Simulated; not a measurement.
# Cs2Y2Cd2Se6, a composed functional: a self-consistent calculation at fixed positions

Program: an electronic-structure code (development build), plane waves with its own PAW datasets. The cell is strained, with displaced atoms. It was generated, and needn't be a real material.

## Input

Lengths are in Å, energies in eV and positions fractional. Keys for the starting density, mixing and convergence are left out.

```yaml
crystal:
  lattice:
    - [4.099408, -0.026686, 0.013753]
    - [2.099502, -7.759923, 0.008046]
    - [-0.0359, 0.001636, -10.741944]
  atoms:
    - { symbol: Cs, position: [0.769598, 0.525683, 0.767606] }
    - { symbol: Cs, position: [0.241, 0.47792, 0.258763] }
    - { symbol: "Y", position: [0.967342, 0.982232, 0.99529] }
    - { symbol: "Y", position: [0.015915, 0.989718, 0.473718] }
    - { symbol: Cd, position: [0.524673, 0.088983, 0.769451] }
    - { symbol: Cd, position: [0.53832, 0.882083, 0.241789] }
    - { symbol: Se, position: [0.422579, 0.236831, 0.952243] }
    - { symbol: Se, position: [0.562717, 0.765529, 0.454533] }
    - { symbol: Se, position: [0.657595, 0.727554, 0.059963] }
    - { symbol: Se, position: [0.355458, 0.238232, 0.552662] }
    - { symbol: Se, position: [0.027338, 0.860771, 0.752896] }
    - { symbol: Se, position: [0.954639, 0.118496, 0.23643] }
kpoints:
  mp_grid: { grid: [5, 3, 2], shift: [0.5, 0.5, 0.5] }
magnetization:
  spin_polarized: false
scf:
  occupations: { method: fermi_dirac, width: 0.1359 }
  lower_state_search: "off"
hamiltonian:
  pseudopotentials: { kind: paw }
  xc: { exchange: { rpw86: 0.87, rpbe: 0.13 }, correlation: pbe }
basis:
  ecutwfc: 420
```

## Result

- Free energy: -68805.6593 eV per cell, -5733.8049 eV per atom (its zero depends on the PAW datasets)
- Energy extrapolated to zero smearing: -68805.6592 eV per cell
- Valence electrons: 176
- k-points at the start of the run: 15
- Spin: not polarised

Electrons near each atom are the smooth valence density's integral over a sphere (radii in Å: Cs 1.40, Y 1.40, Cd 1.40, Se 1.40). The spheres may overlap, only waves up to 11 Å⁻¹ are summed, and the values aren't ionic charges.

| Atom | Electrons |
|---|---|
| Cs 1 | 6.71 |
| Cs 2 | 6.70 |
| Y 3 | 8.94 |
| Y 4 | 8.97 |
| Cd 5 | 19.12 |
| Cd 6 | 19.09 |
| Se 7 | 15.29 |
| Se 8 | 15.27 |
| Se 9 | 15.26 |
| Se 10 | 15.07 |
| Se 11 | 15.23 |
| Se 12 | 15.17 |

Long-wave Fourier components of the smooth valence density, as its integral over the cell times exp(-iG·r), in electrons:

| h k l | d, Å | Re | Im |
|---|---|---|---|
| 0 0 1 | 10.742 | 5.17 | -1.88 |
| 0 1 0 | 7.746 | 56.2 | 5.69 |
| 0 1 -1 | 6.284 | -16.8 | -1.60 |
| 0 1 1 | 6.282 | 17.2 | -0.67 |
| 0 0 2 | 5.371 | -12.9 | 2.98 |
| 0 1 -2 | 4.414 | -19.9 | -7.38 |
| 0 1 2 | 4.413 | -15.6 | 0.49 |
| 1 1 0 | 3.975 | -26.4 | 5.50 |
| 1 0 0 | 3.950 | -29.4 | 7.76 |
| 0 2 0 | 3.873 | -20.7 | -1.49 |
| 1 1 -1 | 3.736 | 32.9 | 9.69 |
| 1 1 1 | 3.720 | -34.8 | 7.28 |
| 1 0 -1 | 3.715 | -8.17 | 12.6 |
| 1 0 1 | 3.700 | 8.38 | 11.8 |

This state isn't known to be the ground state.
